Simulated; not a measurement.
# Nb2MnS3O9, a composed functional: a self-consistent calculation at fixed positions

Program: an electronic-structure code (development build), plane waves with its own PAW datasets. The cell is a known structure type with other elements put in, then strained and with its atoms displaced. It was generated, and needn't be a real material.

## Input

Lengths are in Å, energies in eV and positions fractional. Keys for the starting density, mixing and convergence are left out.

```yaml
crystal:
  lattice:
    - [2.645856, 4.764912, 0.094947]
    - [-2.804826, 4.856699, 0.108076]
    - [-0.016136, 0.144061, 6.820193]
  atoms:
    - { symbol: Nb, position: [0.344423, 0.323875, 0.171033] }
    - { symbol: Nb, position: [0.667646, 0.676854, 0.828959] }
    - { symbol: Mn, position: [0.012446, 0.99763, 0.506845] }
    - { symbol: S, position: [0.987684, 0.017436, 0.000893] }
    - { symbol: S, position: [0.326768, 0.349623, 0.657282] }
    - { symbol: S, position: [0.679033, 0.665392, 0.334315] }
    - { symbol: O, position: [0.501742, 0.499781, 0.003132] }
    - { symbol: O, position: [0.981751, 0.502715, 6.6e-05] }
    - { symbol: O, position: [0.490105, 0.990172, 0.99193] }
    - { symbol: O, position: [0.191554, 0.164259, 0.330869] }
    - { symbol: O, position: [0.642308, 0.17536, 0.322363] }
    - { symbol: O, position: [0.169408, 0.651684, 0.322926] }
    - { symbol: O, position: [0.353169, 0.833153, 0.673732] }
    - { symbol: O, position: [0.800257, 0.842294, 0.674467] }
    - { symbol: O, position: [0.822991, 0.346162, 0.671751] }
kpoints:
  mp_grid: { grid: [4, 4, 3], shift: [0.5, 0.5, 0.0] }
magnetization:
  spin_polarized: false
scf:
  occupations: { method: methfessel_paxton, width: 0.2465 }
  lower_state_search: "off"
hamiltonian:
  pseudopotentials: { kind: paw }
  xc: { exchange: r2scan, correlation: pbe }
total_charge: -1
basis:
  ecutwfc: 500
```

## Result

- Free energy: -20841.0246 eV per cell, -1389.4016 eV per atom (its zero depends on the PAW datasets)
- Energy extrapolated to zero smearing: -20841.0239 eV per cell
- Valence electrons: 114
- k-points at the start of the run: 24
- Spin: not polarised

Electrons near each atom are the smooth valence density's integral over a sphere (radii in Å: Nb 1.40, Mn 1.40, S 1.32, O 0.95). The spheres may overlap, only waves up to 11 Å⁻¹ are summed, and the values aren't ionic charges.

| Atom | Electrons |
|---|---|
| Nb 1 | 12.85 |
| Nb 2 | 13.14 |
| Mn 3 | 14.61 |
| S 4 | 4.79 |
| S 5 | 4.79 |
| S 6 | 4.78 |
| O 7 | 5.79 |
| O 8 | 5.77 |
| O 9 | 5.78 |
| O 10 | 5.75 |
| O 11 | 5.80 |
| O 12 | 5.64 |
| O 13 | 5.75 |
| O 14 | 5.82 |
| O 15 | 5.63 |

Long-wave Fourier components of the smooth valence density, as its integral over the cell times exp(-iG·r), in electrons:

| h k l | d, Å | Re | Im |
|---|---|---|---|
| 0 0 1 | 6.816 | -2.01 | 0.55 |
| 0 1 0 | 4.809 | 2.89 | 0.10 |
| 1 1 0 | 4.806 | -0.27 | -1.45 |
| 1 0 0 | 4.674 | -0.51 | 0.25 |
| 1 1 1 | 4.008 | 0.33 | -0.33 |
| 0 1 1 | 3.975 | -33.4 | 1.36 |
| 1 0 1 | 3.886 | -32.9 | 2.31 |
| 0 1 -1 | 3.885 | -0.44 | -0.98 |
| 1 1 -1 | 3.852 | -32.8 | -0.28 |
| 1 0 -1 | 3.824 | -0.39 | 1.35 |
| 0 0 2 | 3.408 | 0.80 | -0.96 |
| 1 1 2 | 2.837 | 16.3 | -4.68 |
| 0 1 2 | 2.813 | 3.40 | -0.34 |
| 1 2 0 | 2.803 | 15.7 | -2.76 |

This state isn't known to be the ground state.
